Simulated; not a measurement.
# Ni4F8, r2SCAN: a self-consistent calculation at fixed positions

Program: an electronic-structure code (development build), plane waves with its own PAW datasets. The cell is a known structure type with other elements put in, at an estimated volume. It was generated, and needn't be a real material.

## Input

Lengths are in Å, energies in eV and positions fractional. Keys for the starting density, mixing and convergence are left out.

```yaml
crystal:
  lattice:
    - [4.71316333, 4.71316333, 0.0]
    - [4.71316333, -4.71316333, 0.0]
    - [0.0, 0.0, 3.03966336]
  atoms:
    - { symbol: Ni, position: [0.0, 0.0, 0.0] }
    - { symbol: Ni, position: [0.5, 0.5, 0.0] }
    - { symbol: Ni, position: [0.0, 0.5, 0.5] }
    - { symbol: Ni, position: [0.5, 0.0, 0.5] }
    - { symbol: F, position: [0.3045, 0.0, 0.0] }
    - { symbol: F, position: [0.8045, 0.5, 0.0] }
    - { symbol: F, position: [0.0, 0.1955, 0.5] }
    - { symbol: F, position: [0.5, 0.6955, 0.5] }
    - { symbol: F, position: [0.1955, 0.5, 0.0] }
    - { symbol: F, position: [0.6955, 0.0, 0.0] }
    - { symbol: F, position: [0.0, 0.8045, 0.5] }
    - { symbol: F, position: [0.5, 0.3045, 0.5] }
kpoints:
  mp_grid: { grid: [3, 3, 6], shift: [0.0, 0.0, 0.5] }
magnetization:
  spin_polarized: true
scf:
  occupations: { method: fermi_dirac, width: 0.0115 }
hamiltonian:
  pseudopotentials: { kind: paw }
  xc: r2scan
basis:
  ecutwfc: 500
```

## Result

- Free energy: -29863.0397 eV per cell, -2488.5866 eV per atom (its zero depends on the PAW datasets)
- Energy extrapolated to zero smearing: -29863.0397 eV per cell
- Valence electrons: 128
- k-points at the start of the run: 27 (the crystal's symmetry wasn't imposed)
- Spin: collinear
- Total spin moment of the cell: about 0.0 μB

Electrons near each atom are the smooth valence density's integral over a sphere (radii in Å: Ni 1.38, F 0.96). The spheres may overlap, only waves up to 11 Å⁻¹ are summed, and the values aren't ionic charges. The spin moments are the program's own, from other spheres that don't overlap.

| Atom | Electrons | Spin moment, μB |
|---|---|---|
| Ni 1 | 17.61 | -1.71 |
| Ni 2 | 17.61 | -1.71 |
| Ni 3 | 17.61 | 1.71 |
| Ni 4 | 17.61 | 1.71 |
| F 5 | 6.77 | 0.04 |
| F 6 | 6.77 | 0.04 |
| F 7 | 6.77 | -0.04 |
| F 8 | 6.77 | -0.04 |
| F 9 | 6.77 | 0.04 |
| F 10 | 6.77 | 0.04 |
| F 11 | 6.77 | -0.04 |
| F 12 | 6.77 | -0.04 |

Long-wave Fourier components of the smooth valence density, as its integral over the cell times exp(-iG·r), in electrons:

| h k l | d, Å | Re | Im |
|---|---|---|---|
| 0 2 0 | 3.333 | 61.0 | 0.00 |
| 2 0 0 | 3.333 | 61.0 | 0.00 |
| 1 1 1 | 2.554 | 36.2 | 0.00 |
| 1 1 -1 | 2.554 | 36.2 | 0.00 |
| 1 -1 1 | 2.554 | 36.2 | 0.00 |
| 1 -1 -1 | 2.554 | 36.2 | 0.00 |
| 2 2 0 | 2.357 | 18.4 | 0.00 |
| 2 -2 0 | 2.357 | 18.4 | 0.00 |
| 0 2 1 | 2.246 | 31.8 | 0.00 |
| 0 2 -1 | 2.246 | 31.8 | 0.00 |
| 2 0 1 | 2.246 | -31.8 | 0.00 |
| 2 0 -1 | 2.246 | -31.8 | 0.00 |
| 1 3 0 | 2.108 | -20.2 | 0.00 |
| 1 -3 0 | 2.108 | -20.2 | 0.00 |

This state isn't known to be the ground state.
